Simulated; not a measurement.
# Cu6Se4K2, r2SCAN: a self-consistent calculation at fixed positions

Program: an electronic-structure code (development build), plane waves with its own PAW datasets. The cell is a known structure type with other elements put in, at an estimated volume. It was generated, and needn't be a real material.

## Input

Lengths are in Å, energies in eV and positions fractional. Keys for the starting density, mixing and convergence are left out.

```yaml
crystal:
  lattice:
    - [0.0, 4.007604, 0.0]
    - [7.501815, -2.003802, 0.0]
    - [3.313494, 0.0, -7.62053]
  atoms:
    - { symbol: Cu, position: [0.0606, 0.1212, 0.5979] }
    - { symbol: Cu, position: [0.9394, 0.8788, 0.4021] }
    - { symbol: Se, position: [0.1953, 0.3906, 0.3153] }
    - { symbol: Se, position: [0.8047, 0.6094, 0.6847] }
    - { symbol: Cu, position: [0.6884, 0.3768, 0.5735] }
    - { symbol: Cu, position: [0.3116, 0.6232, 0.4265] }
    - { symbol: K, position: [0.1346, 0.2692, 0.9567] }
    - { symbol: K, position: [0.8654, 0.7308, 0.0433] }
    - { symbol: Cu, position: [0.5964, 0.1928, 0.3564] }
    - { symbol: Cu, position: [0.4036, 0.8072, 0.6436] }
    - { symbol: Se, position: [0.5204, 0.0408, 0.7605] }
    - { symbol: Se, position: [0.4796, 0.9592, 0.2395] }
kpoints:
  mp_grid: { grid: [5, 3, 3], shift: [0.0, 0.5, 0.0] }
magnetization:
  spin_polarized: false
scf:
  occupations: { method: fermi_dirac }
  lower_state_search: "off"
hamiltonian:
  pseudopotentials: { kind: paw }
  xc: r2scan
basis:
  ecutwfc: 500
```

## Result

- Free energy: -64790.7471 eV per cell, -5399.2289 eV per atom (its zero depends on the PAW datasets)
- Energy extrapolated to zero smearing: -64790.7460 eV per cell
- Valence electrons: 196
- k-points at the start of the run: 23
- Spin: not polarised

Electrons near each atom are the smooth valence density's integral over a sphere (radii in Å: Cu 1.40, Se 1.40, K 1.40). The spheres may overlap, only waves up to 11 Å⁻¹ are summed, and the values aren't ionic charges.

| Atom | Electrons |
|---|---|
| Cu 1 | 18.71 |
| Cu 2 | 18.71 |
| Se 3 | 15.26 |
| Se 4 | 15.26 |
| Cu 5 | 18.67 |
| Cu 6 | 18.67 |
| K 7 | 7.86 |
| K 8 | 7.86 |
| Cu 9 | 18.67 |
| Cu 10 | 18.67 |
| Se 11 | 15.32 |
| Se 12 | 15.32 |

Long-wave Fourier components of the smooth valence density, as its integral over the cell times exp(-iG·r), in electrons:

| h k l | d, Å | Re | Im |
|---|---|---|---|
| 0 0 1 | 7.620 | -79.1 | 0.00 |
| 0 1 0 | 6.880 | 16.8 | 0.00 |
| 0 1 1 | 6.574 | -3.29 | 0.00 |
| 0 1 -1 | 4.321 | 8.72 | 0.00 |
| 0 1 2 | 4.097 | -11.6 | 0.00 |
| 1 0 0 | 3.848 | -17.0 | 0.00 |
| 1 -1 0 | 3.848 | -17.0 | 0.00 |
| 0 0 2 | 3.810 | -9.08 | 0.00 |
| 0 2 1 | 3.745 | 22.5 | 0.00 |
| 1 0 1 | 3.600 | -8.56 | 0.00 |
| 1 -1 -1 | 3.600 | -8.56 | 0.00 |
| 0 2 0 | 3.440 | -6.63 | 0.00 |
| 1 0 -1 | 3.290 | 18.1 | 0.00 |
| 1 -1 1 | 3.290 | 18.1 | 0.00 |

This state isn't known to be the ground state.
